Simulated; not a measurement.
# CdNi3N, PBE with spin-orbit coupling: a self-consistent calculation at fixed positions

Program: an electronic-structure code (development build), plane waves with its own PAW datasets. The cell is strained, with displaced atoms. It was generated, and needn't be a real material.

## Input

Lengths are in Å, energies in eV and positions fractional. Keys for the starting density, mixing and convergence are left out.

```yaml
crystal:
  lattice:
    - [3.867862, -0.024975, 0.021613]
    - [-0.024975, 3.79949, -0.045947]
    - [0.021613, -0.045947, 3.887116]
  atoms:
    - { symbol: Cd, position: [0.015432, 0.001698, 0.063315] }
    - { symbol: Ni, position: [0.942184, 0.494702, 0.541991], spin: 2, spin_axis: [0.00556, -0.01182, 0.99991] }
    - { symbol: Ni, position: [0.513639, 0.984235, 0.487302], spin: 2, spin_axis: [0.00556, -0.01182, 0.99991] }
    - { symbol: Ni, position: [0.466335, 0.46415, 0.004249], spin: 2, spin_axis: [0.00556, -0.01182, 0.99991] }
    - { symbol: "N", position: [0.508549, 0.537317, 0.488342] }
kpoints:
  mp_grid: { grid: [5, 5, 5], shift: [0.0, 0.0, 0.0] }
magnetization:
  noncollinear: true
  spin_orbit: true
scf:
  occupations: { method: fermi_dirac }
hamiltonian:
  pseudopotentials: { kind: paw_fr }
  xc: pbe
basis:
  ecutwfc: 420
```

## Result

- Free energy: -26160.5527 eV per cell, -5232.1105 eV per atom (its zero depends on the PAW datasets)
- Energy extrapolated to zero smearing: -26160.5030 eV per cell
- Valence electrons: 79
- k-points at the start of the run: 125
- Spin: spinor wavefunctions, with every site's spin moment under 0.01 μB

Electrons near each atom are the smooth valence density's integral over a sphere (radii in Å: Cd 1.40, Ni 1.38, N 1.02). The spheres may overlap, only waves up to 11 Å⁻¹ are summed, and the values aren't ionic charges.

| Atom | Electrons |
|---|---|
| Cd 1 | 19.04 |
| Ni 2 | 18.34 |
| Ni 3 | 18.47 |
| Ni 4 | 18.07 |
| N 5 | 5.25 |

Long-wave Fourier components of the smooth valence density, as its integral over the cell times exp(-iG·r), in electrons:

| h k l | d, Å | Re | Im |
|---|---|---|---|
| 0 0 1 | 3.886 | -4.01 | -3.99 |
| 1 0 0 | 3.867 | -4.06 | 2.20 |
| 0 1 0 | 3.798 | -2.98 | -1.64 |
| 1 0 1 | 2.756 | 1.40 | -9.75 |
| 0 1 -1 | 2.749 | 1.38 | 4.10 |
| 1 -1 0 | 2.728 | 3.42 | -2.52 |
| 1 0 -1 | 2.726 | 4.66 | -9.55 |
| 1 1 0 | 2.693 | 2.11 | -1.95 |
| 0 1 1 | 2.685 | 1.54 | -13.2 |
| 1 -1 1 | 2.259 | 41.4 | -6.46 |
| 1 1 -1 | 2.223 | 38.2 | 15.2 |
| 1 -1 -1 | 2.207 | 39.0 | 6.42 |
| 1 1 1 | 2.204 | 39.5 | 2.64 |
| 0 0 2 | 1.943 | 37.3 | -10.1 |

This state isn't known to be the ground state.
